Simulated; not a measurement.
# CdMn3Cl, HSE06: a self-consistent calculation at fixed positions

Program: an electronic-structure code (development build), plane waves with its own PAW datasets. The cell is a known structure type with other elements put in, at an estimated volume. It was generated, and needn't be a real material.

## Input

Lengths are in Å, energies in eV and positions fractional. Keys for the starting density, mixing and convergence are left out.

```yaml
crystal:
  lattice:
    - [4.53487429, 0.0, 0.0]
    - [0.0, 4.53487429, 0.0]
    - [0.0, 0.0, 4.53487429]
  atoms:
    - { symbol: Cd, position: [0.0, 0.0, 0.0] }
    - { symbol: Mn, position: [0.0, 0.5, 0.5], spin: 4.5 }
    - { symbol: Mn, position: [0.5, 0.0, 0.5], spin: -4.5 }
    - { symbol: Mn, position: [0.5, 0.5, 0.0], spin: 4.5 }
    - { symbol: Cl, position: [0.5, 0.5, 0.5] }
kpoints:
  mp_grid: { grid: [2, 2, 2], shift: [0, 0, 0] }
magnetization:
  spin_polarized: true
scf:
  occupations: { method: fermi_dirac }
hamiltonian:
  pseudopotentials: { kind: paw }
  xc: hse06
basis:
  ecutwfc: 420
```

## Result

The hybrid ran on the mesh above. Its free energy and density were then corrected to a 4×4×4 mesh, by adding the change that a PBE run showed between the two meshes.

- Free energy: -21030.1476 eV per cell, -4206.0295 eV per atom (its zero depends on the PAW datasets)
- Valence electrons: 72
- k-points at the start of the run: 6
- Spin: collinear
- Total spin moment of the cell: about 3.9 μB

Electrons near each atom are the smooth valence density's integral over a sphere (radii in Å: Cd 1.40, Mn 1.40, Cl 1.28). The spheres may overlap, only waves up to 11 Å⁻¹ are summed, and the values aren't ionic charges. The spin moments are the program's own, from other spheres that don't overlap.

| Atom | Electrons | Spin moment, μB |
|---|---|---|
| Cd 1 | 18.69 | -0.04 |
| Mn 2 | 14.21 | 3.85 |
| Mn 3 | 14.19 | -3.88 |
| Mn 4 | 14.21 | 3.85 |
| Cl 5 | 6.76 | 0.00 |

Long-wave Fourier components of the smooth valence density, as its integral over the cell times exp(-iG·r), in electrons:

| h k l | d, Å | Re | Im |
|---|---|---|---|
| 0 0 1 | 4.535 | -0.86 | 0.00 |
| 0 1 0 | 4.535 | -0.94 | 0.00 |
| 1 0 0 | 4.535 | -0.86 | 0.00 |
| 0 1 1 | 3.207 | 6.99 | 0.00 |
| 0 1 -1 | 3.207 | 6.99 | 0.00 |
| 1 0 1 | 3.207 | 6.98 | 0.00 |
| 1 0 -1 | 3.207 | 6.98 | 0.00 |
| 1 1 0 | 3.207 | 6.99 | 0.00 |
| 1 -1 0 | 3.207 | 6.99 | 0.00 |
| 1 1 1 | 2.618 | 37.7 | 0.00 |
| 1 1 -1 | 2.618 | 37.7 | 0.00 |
| 1 -1 1 | 2.618 | 37.7 | 0.00 |
| 1 -1 -1 | 2.618 | 37.7 | 0.00 |
| 0 0 2 | 2.267 | 38.1 | 0.00 |

This state isn't known to be the ground state.
